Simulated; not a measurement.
# Ho2O2Se, PBE with spin-orbit coupling: a self-consistent calculation at fixed positions

Program: an electronic-structure code (development build), plane waves with its own PAW datasets. The cell is a known structure type with other elements put in, at an estimated volume. It was generated, and needn't be a real material.

## Input

Lengths are in Å, energies in eV and positions fractional. Keys for the starting density, mixing and convergence are left out.

```yaml
crystal:
  lattice:
    - [3.85586807, 0.0, 0.0]
    - [-1.92793454, 3.33928062, 0.0]
    - [0.0, 0.0, 6.67039707]
  atoms:
    - { symbol: Ho, position: [0.33333, 0.66666, 0.2783], spin: 4, spin_axis: [-0.01182, -0.14267, 0.9897] }
    - { symbol: Ho, position: [0.66666, 0.33333, 0.7217], spin: 4, spin_axis: [-0.01182, -0.14267, 0.9897] }
    - { symbol: O, position: [0.33333, 0.66666, 0.642] }
    - { symbol: O, position: [0.66666, 0.33333, 0.358] }
    - { symbol: Se, position: [0.0, 0.0, 0.0] }
kpoints:
  mp_grid: { grid: [5, 5, 3], shift: [0.0, 0.0, 0.0] }
magnetization:
  noncollinear: true
  spin_orbit: true
scf:
  occupations: { method: methfessel_paxton, width: 0.0163 }
hamiltonian:
  pseudopotentials: { kind: paw_fr }
  xc: pbe
basis:
  ecutwfc: 420
```

## Result

- Free energy: -29278.3576 eV per cell, -5855.6715 eV per atom (its zero depends on the PAW datasets)
- Energy extrapolated to zero smearing: -29278.3576 eV per cell
- Valence electrons: 70
- k-points at the start of the run: 38
- Spin: spinor wavefunctions
- Total spin moment of the cell: about (-0.2, -7.0, 2.8) μB

Electrons near each atom are the smooth valence density's integral over a sphere (radii in Å: Ho 1.40, O 0.95, Se 1.40). The spheres may overlap, only waves up to 11 Å⁻¹ are summed, and the values aren't ionic charges. The spin moments are the program's own, under a smooth weight round each atom that overlaps its neighbours', so an atom can show some of a neighbour's spin and they needn't add up to the total.

| Atom | Electrons | Spin moment (x, y, z), μB |
|---|---|---|
| Ho 1 | 18.88 | -0.10, -3.30, 1.30 |
| Ho 2 | 18.88 | -0.10, -3.30, 1.30 |
| O 3 | 5.68 | -0.01, -0.12, 0.05 |
| O 4 | 5.68 | -0.01, -0.12, 0.05 |
| Se 5 | 15.26 | 0.00, -0.05, 0.02 |

Long-wave Fourier components of the smooth valence density, as its integral over the cell times exp(-iG·r), in electrons:

| h k l | d, Å | Re | Im |
|---|---|---|---|
| 0 0 1 | 6.670 | 0.93 | 0.00 |
| 0 1 0 | 3.339 | -7.62 | 0.00 |
| 1 -1 0 | 3.339 | -7.61 | 0.00 |
| 1 0 0 | 3.339 | -7.62 | 0.00 |
| 0 0 2 | 3.335 | -17.3 | 0.00 |
| 0 1 1 | 2.986 | 32.9 | 0.00 |
| 0 1 -1 | 2.986 | -0.52 | 0.00 |
| 1 -1 1 | 2.986 | 32.9 | 0.00 |
| 1 -1 -1 | 2.986 | -0.52 | 0.00 |
| 1 0 1 | 2.986 | -0.52 | 0.00 |
| 1 0 -1 | 2.986 | 32.9 | 0.00 |
| 0 1 2 | 2.360 | 19.9 | 0.00 |
| 0 1 -2 | 2.360 | 20.7 | 0.00 |
| 1 -1 2 | 2.360 | 19.9 | 0.00 |

A later search on this cell and these settings reached a state 2.9 meV per atom lower, so the state above isn't the ground state. An open f shell has many self-consistent states, and a run often ends in a higher one.
